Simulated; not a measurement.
# OsMgBa2O6, PBE: a self-consistent calculation at fixed positions

Program: an electronic-structure code (development build), plane waves with its own PAW datasets. The cell is a known structure type with other elements put in, at an estimated volume. It was generated, and needn't be a real material.

## Input

Lengths are in Å, energies in eV and positions fractional. Keys for the starting density, mixing and convergence are left out.

```yaml
crystal:
  lattice:
    - [0.0, 4.02938346, 4.02938346]
    - [4.02938346, 0.0, 4.02938346]
    - [4.02938346, 4.02938346, 0.0]
  atoms:
    - { symbol: Os, position: [0.0, 0.0, 0.0], spin: 2.0 }
    - { symbol: Mg, position: [0.5, 0.5, 0.5] }
    - { symbol: Ba, position: [0.25, 0.25, 0.25] }
    - { symbol: Ba, position: [0.75, 0.75, 0.75] }
    - { symbol: O, position: [0.760585772, 0.239414228, 0.239414228] }
    - { symbol: O, position: [0.239414228, 0.760585772, 0.760585772] }
    - { symbol: O, position: [0.239414228, 0.760585772, 0.239414228] }
    - { symbol: O, position: [0.760585772, 0.239414228, 0.760585772] }
    - { symbol: O, position: [0.239414228, 0.239414228, 0.760585772] }
    - { symbol: O, position: [0.760585772, 0.760585772, 0.239414228] }
kpoints:
  mp_grid: { grid: [4, 4, 4], shift: [0.0, 0.0, 0.0] }
magnetization:
  spin_polarized: true
scf:
  occupations: { method: fermi_dirac }
hamiltonian:
  pseudopotentials: { kind: paw }
  xc: pbe
basis:
  ecutwfc: 420
```

## Result

- Free energy: -28619.4227 eV per cell, -2861.9423 eV per atom (its zero depends on the PAW datasets)
- Energy extrapolated to zero smearing: -28619.3502 eV per cell
- Valence electrons: 82
- k-points at the start of the run: 8
- Spin: collinear
- Total spin moment of the cell: about 1.8 μB

Electrons near each atom are the smooth valence density's integral over a sphere (radii in Å: Os 1.40, Mg 1.40, Ba 1.40, O 0.95). The spheres may overlap, only waves up to 11 Å⁻¹ are summed, and the values aren't ionic charges. The spin moments are the program's own, from other spheres that don't overlap.

| Atom | Electrons | Spin moment, μB |
|---|---|---|
| Os 1 | 15.77 | 0.74 |
| Mg 2 | 9.54 | 0.00 |
| Ba 3 | 7.42 | 0.01 |
| Ba 4 | 7.42 | 0.01 |
| O 5 | 5.72 | 0.08 |
| O 6 | 5.72 | 0.08 |
| O 7 | 5.72 | 0.08 |
| O 8 | 5.72 | 0.08 |
| O 9 | 5.72 | 0.08 |
| O 10 | 5.72 | 0.08 |

Long-wave Fourier components of the smooth valence density, as its integral over the cell times exp(-iG·r), in electrons:

| h k l | d, Å | Re | Im |
|---|---|---|---|
| 0 0 1 | 4.653 | 5.92 | 0.00 |
| 0 1 0 | 4.653 | 5.92 | 0.00 |
| 1 0 0 | 4.653 | 5.92 | 0.00 |
| 1 1 1 | 4.653 | 5.92 | 0.00 |
| 0 1 1 | 4.029 | 18.9 | 0.00 |
| 1 0 1 | 4.029 | 18.9 | 0.00 |
| 1 1 0 | 4.029 | 18.9 | 0.00 |
| 0 1 -1 | 2.849 | 12.9 | 0.00 |
| 1 0 -1 | 2.849 | 12.9 | 0.00 |
| 1 1 2 | 2.849 | 12.9 | 0.00 |
| 1 2 1 | 2.849 | 12.9 | 0.00 |
| 1 -1 0 | 2.849 | 12.9 | 0.00 |
| 2 1 1 | 2.849 | 12.9 | 0.00 |
| 0 0 2 | 2.326 | -12.6 | 0.00 |

This state isn't known to be the ground state.
